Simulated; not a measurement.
# PtSm, r2SCAN: a self-consistent calculation at fixed positions

Program: an electronic-structure code (development build), plane waves with its own PAW datasets. The cell is a known structure type with other elements put in, then strained and with its atoms displaced. It was generated, and needn't be a real material.

## Input

Lengths are in Å, energies in eV and positions fractional. Keys for the starting density, mixing and convergence are left out.

```yaml
crystal:
  lattice:
    - [3.588164, -0.0042, -3.8e-05]
    - [-0.0042, 3.647575, 0.028142]
    - [-3.8e-05, 0.028142, 3.655068]
  atoms:
    - { symbol: Pt, position: [0.025531, 0.958607, 0.957444] }
    - { symbol: Sm, position: [0.537457, 0.523579, 0.496972] }
kpoints:
  mp_grid: { grid: [5, 5, 5], shift: [0.0, 0.5, 0.5] }
magnetization:
  spin_polarized: false
scf:
  occupations: { method: fermi_dirac }
  lower_state_search: standard
hamiltonian:
  pseudopotentials: { kind: paw }
  xc: r2scan
basis:
  ecutwfc: 500
```

## Result

- Free energy: -20792.0820 eV per cell, -10396.0410 eV per atom (its zero depends on the PAW datasets)
- Energy extrapolated to zero smearing: -20791.9938 eV per cell
- Valence electrons: 34
- k-points at the start of the run: 63
- Spin: not polarised

Electrons near each atom are the smooth valence density's integral over a sphere (radii in Å: Pt 1.40, Sm 1.40). The spheres may overlap, only waves up to 11 Å⁻¹ are summed, and the values aren't ionic charges.

| Atom | Electrons |
|---|---|
| Pt 1 | 16.97 |
| Sm 2 | 13.70 |

Long-wave Fourier components of the smooth valence density, as its integral over the cell times exp(-iG·r), in electrons:

| h k l | d, Å | Re | Im |
|---|---|---|---|
| 0 0 1 | 3.655 | 2.10 | 3.22 |
| 0 1 0 | 3.647 | 2.23 | 4.84 |
| 1 0 0 | 3.588 | 2.71 | 0.34 |
| 0 1 1 | 2.602 | 15.5 | 3.77 |
| 0 1 -1 | 2.562 | 16.4 | -1.28 |
| 1 -1 0 | 2.561 | 15.7 | -4.40 |
| 1 0 1 | 2.560 | 16.3 | -0.58 |
| 1 0 -1 | 2.560 | 15.4 | -5.66 |
| 1 1 0 | 2.555 | 15.9 | -1.80 |
| 1 -1 -1 | 2.108 | -0.28 | -3.79 |
| 1 1 1 | 2.105 | 1.14 | 4.47 |
| 1 -1 1 | 2.087 | 1.18 | -0.66 |
| 1 1 -1 | 2.083 | 1.58 | 1.04 |
| 0 0 2 | 1.827 | 8.86 | 2.91 |

This state isn't known to be the ground state.
